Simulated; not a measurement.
# Al2AsHo, r2SCAN: a self-consistent calculation at fixed positions

Program: an electronic-structure code (development build), plane waves with its own PAW datasets. The cell is a known structure type with other elements put in, then strained and with its atoms displaced. It was generated, and needn't be a real material.

## Input

Lengths are in Å, energies in eV and positions fractional. Keys for the starting density, mixing and convergence are left out.

```yaml
crystal:
  lattice:
    - [0.031768, 3.409221, 3.439108]
    - [3.510182, 0.073783, 3.397092]
    - [3.560274, 3.417298, 0.023691]
  atoms:
    - { symbol: Al, position: [0.243569, 0.274442, 0.229779] }
    - { symbol: Al, position: [0.732604, 0.756538, 0.780369] }
    - { symbol: As, position: [0.043502, 0.016315, 0.905766] }
    - { symbol: Ho, position: [0.544328, 0.527574, 0.496568] }
kpoints:
  mp_grid: { grid: [5, 5, 5], shift: [0.5, 0.5, 0.5] }
magnetization:
  spin_polarized: false
scf:
  occupations: { method: fermi_dirac }
  lower_state_search: standard
hamiltonian:
  pseudopotentials: { kind: paw }
  xc: r2scan
basis:
  ecutwfc: 500
```

## Result

- Free energy: -17272.9574 eV per cell, -4318.2394 eV per atom (its zero depends on the PAW datasets)
- Energy extrapolated to zero smearing: -17272.7599 eV per cell
- Valence electrons: 42
- k-points at the start of the run: 63
- Spin: not polarised

Electrons near each atom are the smooth valence density's integral over a sphere (radii in Å: Al 1.40, As 1.40, Ho 1.40). The spheres may overlap, only waves up to 11 Å⁻¹ are summed, and the values aren't ionic charges.

| Atom | Electrons |
|---|---|
| Al 1 | 2.02 |
| Al 2 | 2.01 |
| As 3 | 13.98 |
| Ho 4 | 19.11 |

Long-wave Fourier components of the smooth valence density, as its integral over the cell times exp(-iG·r), in electrons:

| h k l | d, Å | Re | Im |
|---|---|---|---|
| 1 1 1 | 4.014 | -3.18 | 9.24 |
| 0 0 1 | 3.975 | -5.80 | 6.17 |
| 1 0 0 | 3.965 | -4.09 | 1.28 |
| 0 1 0 | 3.899 | -4.10 | 1.55 |
| 0 1 1 | 3.518 | 22.8 | 3.13 |
| 1 1 0 | 3.406 | 21.7 | -10.4 |
| 1 0 1 | 3.375 | 22.9 | -0.46 |
| 1 1 2 | 2.465 | 16.7 | 1.62 |
| 1 0 -1 | 2.454 | 16.7 | -9.95 |
| 1 2 1 | 2.440 | 18.2 | -5.59 |
| 2 1 1 | 2.421 | 17.3 | -7.94 |
| 1 -1 0 | 2.407 | 19.8 | -2.63 |
| 0 1 -1 | 2.374 | 17.5 | -7.55 |
| 1 2 2 | 2.122 | -2.73 | 10.4 |

This state isn't known to be the ground state.
